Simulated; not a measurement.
# Fe2, revPBE with spin-orbit coupling: a self-consistent calculation at fixed positions

Program: an electronic-structure code (development build), plane waves with its own PAW datasets. The cell is a known structure type with other elements put in, at an estimated volume. It was generated, and needn't be a real material.

## Input

Lengths are in Å, energies in eV and positions fractional. Keys for the starting density, mixing and convergence are left out.

```yaml
crystal:
  lattice:
    - [2.62898827, 0.0, 0.0]
    - [0.0, 2.62898827, 0.0]
    - [0.0, 0.0, 3.71795087]
  atoms:
    - { symbol: Fe, position: [0.0, 0.0, 0.0], spin: 3.36, spin_axis: [0.0, 0.0, 1.0] }
    - { symbol: Fe, position: [0.5, 0.5, 0.5], spin: 3.36, spin_axis: [0.86603, 0.0, 0.5] }
kpoints:
  mp_grid: { grid: [7, 7, 5], shift: [0.0, 0.0, 0.0] }
magnetization:
  noncollinear: true
  spin_orbit: true
scf:
  occupations: { method: gaussian, width: 0.0379 }
hamiltonian:
  pseudopotentials: { kind: paw_fr }
  xc: revpbe
basis:
  ecutwfc: 420
```

## Result

The moments were held by a constraint that the input above leaves out: spin_locking {"lock_directions": true}.

- Free energy: -8967.8523 eV per cell, -4483.9262 eV per atom (its zero depends on the PAW datasets)
- Energy extrapolated to zero smearing: -8967.8512 eV per cell
- Valence electrons: 32
- k-points at the start of the run: 72
- Spin: spinor wavefunctions
- Total spin moment of the cell: about (2.2, 0.0, 3.9) μB

Electrons near each atom are the smooth valence density's integral over a sphere (radii in Å: Fe 1.40). The spheres may overlap, only waves up to 11 Å⁻¹ are summed, and the values aren't ionic charges. The spin moments are the program's own, under a smooth weight round each atom that overlaps its neighbours', so an atom can show some of a neighbour's spin and they needn't add up to the total.

| Atom | Electrons | Spin moment (x, y, z), μB |
|---|---|---|
| Fe 1 | 15.66 | 0.02, 0.00, 2.51 |
| Fe 2 | 15.66 | 2.16, 0.00, 1.27 |

Long-wave Fourier components of the smooth valence density, as its integral over the cell times exp(-iG·r), in electrons:

| h k l | d, Å | Re | Im |
|---|---|---|---|
| 0 1 1 | 2.147 | 17.8 | 0.00 |
| 0 1 -1 | 2.147 | 17.8 | 0.00 |
| 1 0 1 | 2.147 | 17.8 | 0.00 |
| 1 0 -1 | 2.147 | 17.8 | 0.00 |
| 0 0 2 | 1.859 | 15.5 | 0.00 |
| 1 1 0 | 1.859 | 15.5 | 0.00 |
| 1 -1 0 | 1.859 | 15.5 | 0.00 |
| 1 1 2 | 1.315 | 9.62 | 0.00 |
| 1 1 -2 | 1.315 | 9.61 | 0.00 |
| 1 -1 2 | 1.315 | 9.62 | 0.00 |
| 1 -1 -2 | 1.315 | 9.61 | 0.00 |
| 0 2 0 | 1.315 | 9.62 | 0.00 |
| 2 0 0 | 1.315 | 9.62 | 0.00 |
| 0 1 3 | 1.121 | 6.78 | 0.00 |
